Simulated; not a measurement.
# In2Te4K2, r2SCAN: a self-consistent calculation at fixed positions

Program: an electronic-structure code (development build), plane waves with its own PAW datasets. The cell is a slab in vacuum. It was generated, and needn't be a real material.

## Input

Lengths are in Å, energies in eV and positions fractional. Keys for the starting density, mixing and convergence are left out.

```yaml
crystal:
  lattice:
    - [7.067909, 0.0, 0.0]
    - [-3.207832, 6.384315, 0.0]
    - [0.0, 0.0, 21.15597028]
  atoms:
    - { symbol: In, position: [0.337004, 0.846933, 0.59131915] }
    - { symbol: In, position: [0.811994, 0.331042, 0.59822216] }
    - { symbol: Te, position: [0.632903, 0.112094, 0.40177784] }
    - { symbol: Te, position: [0.772606, 0.96082, 0.58262036] }
    - { symbol: Te, position: [0.0927, 0.604476, 0.49025272] }
    - { symbol: Te, position: [0.424546, 0.26427, 0.58639291] }
    - { symbol: K, position: [0.096345, 0.110914, 0.44295687] }
    - { symbol: K, position: [0.581665, 0.606784, 0.44443092] }
kpoints:
  mp_grid: { grid: [3, 3, 1], shift: [0.5, 0.5, 0.0] }
magnetization:
  spin_polarized: false
scf:
  occupations: { method: fermi_dirac, width: 0.0212 }
  lower_state_search: "off"
hamiltonian:
  pseudopotentials: { kind: paw }
  xc: r2scan
efield:
  axis: 3
  dipole_correction: true
  amplitude: -0.277
basis:
  ecutwfc: 500
```

## Result

- Free energy: -42290.0856 eV per cell, -5286.2607 eV per atom (its zero depends on the PAW datasets)
- Energy extrapolated to zero smearing: -42290.0764 eV per cell
- Valence electrons: 108
- k-points at the start of the run: 5
- Spin: not polarised

Electrons near each atom are the smooth valence density's integral over a sphere (radii in Å: In 1.40, Te 1.40, K 1.40). The spheres may overlap, only waves up to 11 Å⁻¹ are summed, and the values aren't ionic charges.

| Atom | Electrons |
|---|---|
| In 1 | 11.39 |
| In 2 | 11.51 |
| Te 3 | 14.01 |
| Te 4 | 14.20 |
| Te 5 | 14.06 |
| Te 6 | 14.20 |
| K 7 | 7.82 |
| K 8 | 7.81 |

Long-wave Fourier components of the smooth valence density, as its integral over the cell times exp(-iG·r), in electrons:

| h k l | d, Å | Re | Im |
|---|---|---|---|
| 0 0 1 | 21.156 | -93.7 | 14.2 |
| 0 0 2 | 10.578 | 56.8 | -22.3 |
| 0 0 3 | 7.052 | -12.2 | 21.0 |
| 0 1 0 | 6.384 | 13.0 | -12.0 |
| 1 0 0 | 6.316 | -10.3 | 10.5 |
| 0 1 1 | 6.112 | -7.92 | 9.08 |
| 0 1 -1 | 6.112 | -10.5 | 7.44 |
| 1 0 1 | 6.052 | 7.76 | -8.53 |
| 1 0 -1 | 6.052 | 5.72 | -5.95 |
| 1 -1 0 | 6.048 | -22.2 | 1.76 |
| 1 -1 1 | 5.815 | 20.8 | -3.47 |
| 1 -1 -1 | 5.815 | 15.9 | 0.20 |
| 0 1 2 | 5.466 | -2.82 | -1.19 |
| 0 1 -2 | 5.466 | 1.89 | 3.44 |

This state isn't known to be the ground state.
